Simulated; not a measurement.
# MnF2, a composed functional: a self-consistent calculation at fixed positions

Program: an electronic-structure code (development build), plane waves with its own PAW datasets. The cell is a known structure type with other elements put in, then strained and with its atoms displaced. It was generated, and needn't be a real material.

## Input

Lengths are in Å, energies in eV and positions fractional. Keys for the starting density, mixing and convergence are left out.

```yaml
crystal:
  lattice:
    - [-0.036849, 2.484083, 2.460525]
    - [2.438808, -0.018757, 2.442434]
    - [2.366157, 2.393341, 0.053894]
  atoms:
    - { symbol: Mn, position: [0.992414, 0.991671, 0.999129], spin: 4.5 }
    - { symbol: F, position: [0.248067, 0.289852, 0.254652] }
    - { symbol: F, position: [0.771641, 0.740342, 0.735253] }
kpoints:
  mp_grid: { grid: [4, 4, 4], shift: [0, 0, 0] }
magnetization:
  spin_polarized: true
scf:
  occupations: { method: fermi_dirac }
hamiltonian:
  pseudopotentials: { kind: paw }
  xc:
    exchange: pbe
    correlation: pbe
    exx: { coeff: 0.455, omega: 0.333 }
basis:
  ecutwfc: 420
```

## Result

The hybrid ran on the mesh above. Its free energy and density were then corrected to a 6×6×7 mesh, by adding the change that a PBE run showed between the two meshes.

- Free energy: -5516.7760 eV per cell, -1838.9253 eV per atom (its zero depends on the PAW datasets)
- Valence electrons: 29
- k-points at the start of the run: 36
- Spin: collinear
- Total spin moment of the cell: about 5.0 μB

Electrons near each atom are the smooth valence density's integral over a sphere (radii in Å: Mn 1.40, F 0.96). The spheres may overlap, only waves up to 11 Å⁻¹ are summed, and the values aren't ionic charges. The spin moments are the program's own, from other spheres that don't overlap.

| Atom | Electrons | Spin moment, μB |
|---|---|---|
| Mn 1 | 14.49 | 4.20 |
| F 2 | 6.90 | 0.09 |
| F 3 | 6.89 | 0.10 |

Long-wave Fourier components of the smooth valence density, as its integral over the cell times exp(-iG·r), in electrons:

| h k l | d, Å | Re | Im |
|---|---|---|---|
| 1 0 0 | 2.862 | 10.9 | 0.43 |
| 0 1 0 | 2.834 | 8.39 | 0.68 |
| 1 1 1 | 2.805 | 11.4 | 0.86 |
| 0 0 1 | 2.724 | 9.18 | 0.03 |
| 1 0 1 | 2.445 | -0.68 | 0.78 |
| 1 1 0 | 2.424 | -0.56 | 2.43 |
| 0 1 1 | 2.419 | -0.44 | 1.12 |
| 1 -1 0 | 1.760 | 13.4 | 0.19 |
| 2 1 1 | 1.748 | 13.3 | -0.25 |
| 1 2 1 | 1.726 | 12.7 | -0.38 |
| 1 0 -1 | 1.699 | 12.9 | -0.34 |
| 0 1 -1 | 1.696 | 12.9 | -0.53 |
| 1 1 2 | 1.682 | 12.6 | 0.11 |
| 2 0 1 | 1.501 | 4.88 | 0.58 |

This state isn't known to be the ground state.
